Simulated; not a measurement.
# OsF6Cs, BLYP with spin-orbit coupling: a self-consistent calculation at fixed positions

Program: an electronic-structure code (development build), plane waves with its own PAW datasets. The cell is a known structure type with other elements put in, at an estimated volume. It was generated, and needn't be a real material.

## Input

Lengths are in Å, energies in eV and positions fractional. Keys for the starting density, mixing and convergence are left out.

```yaml
crystal:
  lattice:
    - [4.894266, 0.0, 0.0]
    - [-0.61172, 4.855885, 0.0]
    - [-0.61172, -0.693611, 4.806099]
  atoms:
    - { symbol: Os, position: [0.0, 0.0, 0.0], spin: 2, spin_axis: [-0.12499, -0.14172, 0.98198] }
    - { symbol: F, position: [0.717, 0.789, 0.103] }
    - { symbol: F, position: [0.103, 0.717, 0.789] }
    - { symbol: F, position: [0.789, 0.103, 0.717] }
    - { symbol: F, position: [0.283, 0.211, 0.897] }
    - { symbol: F, position: [0.897, 0.283, 0.211] }
    - { symbol: F, position: [0.211, 0.897, 0.283] }
    - { symbol: Cs, position: [0.5, 0.5, 0.5] }
kpoints:
  mp_grid: { grid: [4, 4, 4], shift: [0.5, 0.5, 0.5] }
magnetization:
  noncollinear: true
  spin_orbit: true
scf:
  occupations: { method: fermi_dirac }
hamiltonian:
  pseudopotentials: { kind: paw_fr }
  xc: blyp
basis:
  ecutwfc: 420
```

## Result

- Free energy: -21996.3283 eV per cell, -2749.5410 eV per atom (its zero depends on the PAW datasets)
- Energy extrapolated to zero smearing: -21996.3237 eV per cell
- Valence electrons: 67
- k-points at the start of the run: 32
- Spin: spinor wavefunctions
- Total spin moment of the cell: about (1.4, 1.6, 1.8) μB

Electrons near each atom are the smooth valence density's integral over a sphere (radii in Å: Os 1.40, F 0.96, Cs 1.40). The spheres may overlap, only waves up to 11 Å⁻¹ are summed, and the values aren't ionic charges. The spin moments are the program's own, under a smooth weight round each atom that overlaps its neighbours', so an atom can show some of a neighbour's spin and they needn't add up to the total.

| Atom | Electrons | Spin moment (x, y, z), μB |
|---|---|---|
| Os 1 | 17.22 | 0.80, 0.91, 1.05 |
| F 2 | 6.84 | 0.15, 0.17, 0.21 |
| F 3 | 6.84 | 0.17, 0.17, 0.20 |
| F 4 | 6.84 | 0.15, 0.19, 0.20 |
| F 5 | 6.84 | 0.15, 0.17, 0.21 |
| F 6 | 6.84 | 0.17, 0.17, 0.20 |
| F 7 | 6.84 | 0.15, 0.19, 0.20 |
| Cs 8 | 6.76 | 0.00, 0.00, 0.00 |

Long-wave Fourier components of the smooth valence density, as its integral over the cell times exp(-iG·r), in electrons:

| h k l | d, Å | Re | Im |
|---|---|---|---|
| 0 0 1 | 4.806 | 17.1 | 0.00 |
| 1 0 0 | 4.806 | 17.1 | 0.00 |
| 0 1 0 | 4.806 | 17.1 | 0.00 |
| 1 0 -1 | 3.671 | 11.7 | 0.00 |
| 1 -1 0 | 3.671 | 11.7 | 0.00 |
| 0 1 -1 | 3.671 | 11.7 | 0.00 |
| 0 1 1 | 3.179 | 14.9 | 0.00 |
| 1 0 1 | 3.179 | 14.9 | 0.00 |
| 1 1 0 | 3.179 | 14.9 | 0.00 |
| 1 -1 -1 | 2.917 | 12.3 | 0.00 |
| 1 -1 1 | 2.917 | 12.3 | 0.00 |
| 1 1 -1 | 2.917 | 12.3 | 0.00 |
| 1 1 1 | 2.447 | -17.1 | 0.00 |
| 0 0 2 | 2.403 | -5.92 | 0.00 |

This state isn't known to be the ground state.
